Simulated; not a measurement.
# Zn2Cu4S8, a composed functional: a self-consistent calculation at fixed positions

Program: an electronic-structure code (development build), plane waves with its own PAW datasets. The cell is a known structure type with other elements put in, at an estimated volume. It was generated, and needn't be a real material.

## Input

Lengths are in Å, energies in eV and positions fractional. Keys for the starting density, mixing and convergence are left out.

```yaml
crystal:
  lattice:
    - [0.0, 4.73260976, 4.73260976]
    - [4.73260976, 0.0, 4.73260976]
    - [4.73260976, 4.73260976, 0.0]
  atoms:
    - { symbol: Zn, position: [0.125, 0.125, 0.125] }
    - { symbol: Zn, position: [0.875, 0.875, 0.875] }
    - { symbol: Cu, position: [0.5, 0.5, 0.5] }
    - { symbol: Cu, position: [0.0, 0.5, 0.5] }
    - { symbol: Cu, position: [0.5, 0.5, 0.0] }
    - { symbol: Cu, position: [0.5, 0.0, 0.5] }
    - { symbol: S, position: [0.2643, 0.2643, 0.2643] }
    - { symbol: S, position: [0.2929, 0.7357, 0.7357] }
    - { symbol: S, position: [0.2643, 0.2643, 0.7071] }
    - { symbol: S, position: [0.7357, 0.2929, 0.7357] }
    - { symbol: S, position: [0.7071, 0.2643, 0.2643] }
    - { symbol: S, position: [0.7357, 0.7357, 0.7357] }
    - { symbol: S, position: [0.2643, 0.7071, 0.2643] }
    - { symbol: S, position: [0.7357, 0.7357, 0.2929] }
kpoints:
  mp_grid: { grid: [4, 4, 4], shift: [0.0, 0.0, 0.0] }
magnetization:
  spin_polarized: false
scf:
  occupations: { method: gaussian, width: 0.0494 }
  lower_state_search: "off"
hamiltonian:
  pseudopotentials: { kind: paw }
  xc: { exchange: b88, correlation: lyp }
basis:
  ecutwfc: 420
```

## Result

- Free energy: -40444.3513 eV per cell, -2888.8822 eV per atom (its zero depends on the PAW datasets)
- Energy extrapolated to zero smearing: -40444.3413 eV per cell
- Valence electrons: 148
- k-points at the start of the run: 8
- Spin: not polarised

Electrons near each atom are the smooth valence density's integral over a sphere (radii in Å: Zn 1.40, Cu 1.40, S 1.32). The spheres may overlap, only waves up to 11 Å⁻¹ are summed, and the values aren't ionic charges.

| Atom | Electrons |
|---|---|
| Zn 1 | 11.63 |
| Zn 2 | 11.63 |
| Cu 3 | 19.42 |
| Cu 4 | 19.42 |
| Cu 5 | 19.42 |
| Cu 6 | 19.42 |
| S 7 | 5.55 |
| S 8 | 5.55 |
| S 9 | 5.55 |
| S 10 | 5.55 |
| S 11 | 5.55 |
| S 12 | 5.55 |
| S 13 | 5.55 |
| S 14 | 5.55 |

Long-wave Fourier components of the smooth valence density, as its integral over the cell times exp(-iG·r), in electrons:

| h k l | d, Å | Re | Im |
|---|---|---|---|
| 0 0 1 | 5.465 | -24.7 | 0.00 |
| 0 1 0 | 5.465 | -24.7 | 0.00 |
| 1 0 0 | 5.465 | -24.7 | 0.00 |
| 1 1 1 | 5.465 | 24.7 | 0.00 |
| 0 1 -1 | 3.346 | 18.5 | 0.00 |
| 1 0 -1 | 3.346 | 18.5 | 0.00 |
| 1 1 2 | 3.346 | -18.5 | 0.00 |
| 1 -1 0 | 3.346 | 18.5 | 0.00 |
| 1 2 1 | 3.346 | -18.5 | 0.00 |
| 2 1 1 | 3.346 | -18.5 | 0.00 |
| 0 1 2 | 2.854 | -39.1 | 0.00 |
| 0 2 1 | 2.854 | -39.1 | 0.00 |
| 1 0 2 | 2.854 | -39.1 | 0.00 |
| 1 1 -1 | 2.854 | 39.1 | 0.00 |

This state isn't known to be the ground state.
